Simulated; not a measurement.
# KCu2Au2, r2SCAN: a self-consistent calculation at fixed positions

Program: an electronic-structure code (development build), plane waves with its own PAW datasets. The cell is a known structure type with other elements put in, at an estimated volume. It was generated, and needn't be a real material.

## Input

Lengths are in Å, energies in eV and positions fractional. Keys for the starting density, mixing and convergence are left out.

```yaml
crystal:
  lattice:
    - [0.0, 3.758267, 0.0]
    - [3.758267, 0.0, 0.0]
    - [1.879134, 1.879134, -6.447713]
  atoms:
    - { symbol: K, position: [0.0, 0.0, 0.0] }
    - { symbol: Cu, position: [0.75, 0.25, 0.5] }
    - { symbol: Cu, position: [0.25, 0.75, 0.5] }
    - { symbol: Au, position: [0.35429, 0.35429, 0.29142] }
    - { symbol: Au, position: [0.64571, 0.64571, 0.70858] }
kpoints:
  mp_grid: { grid: [5, 5, 3], shift: [0.5, 0.5, 0.0] }
magnetization:
  spin_polarized: false
scf:
  occupations: { method: fermi_dirac, width: 0.0128 }
  lower_state_search: "off"
hamiltonian:
  pseudopotentials: { kind: paw }
  xc: r2scan
basis:
  ecutwfc: 500
```

## Result

- Free energy: -41129.6503 eV per cell, -8225.9301 eV per atom (its zero depends on the PAW datasets)
- Energy extrapolated to zero smearing: -41129.6497 eV per cell
- Valence electrons: 85
- k-points at the start of the run: 24
- Spin: not polarised

Electrons near each atom are the smooth valence density's integral over a sphere (radii in Å: K 1.40, Cu 1.40, Au 1.40). The spheres may overlap, only waves up to 11 Å⁻¹ are summed, and the values aren't ionic charges.

| Atom | Electrons |
|---|---|
| K 1 | 7.98 |
| Cu 2 | 19.40 |
| Cu 3 | 19.40 |
| Au 4 | 18.21 |
| Au 5 | 18.21 |

Long-wave Fourier components of the smooth valence density, as its integral over the cell times exp(-iG·r), in electrons:

| h k l | d, Å | Re | Im |
|---|---|---|---|
| 0 0 1 | 6.448 | -36.7 | 0.00 |
| 0 1 0 | 3.608 | -10.6 | 0.00 |
| 0 1 1 | 3.608 | -10.6 | 0.00 |
| 1 0 0 | 3.608 | -10.6 | 0.00 |
| 1 0 1 | 3.608 | -10.6 | 0.00 |
| 0 0 2 | 3.224 | 13.8 | 0.00 |
| 0 1 2 | 2.829 | 25.3 | 0.00 |
| 0 1 -1 | 2.829 | 25.3 | 0.00 |
| 1 0 2 | 2.829 | 25.3 | 0.00 |
| 1 0 -1 | 2.829 | 25.3 | 0.00 |
| 1 1 1 | 2.658 | -2.13 | 0.00 |
| 1 -1 0 | 2.658 | -2.13 | 0.00 |
| 1 1 0 | 2.457 | 25.4 | 0.00 |
| 1 -1 1 | 2.457 | 25.4 | 0.00 |

This state isn't known to be the ground state.
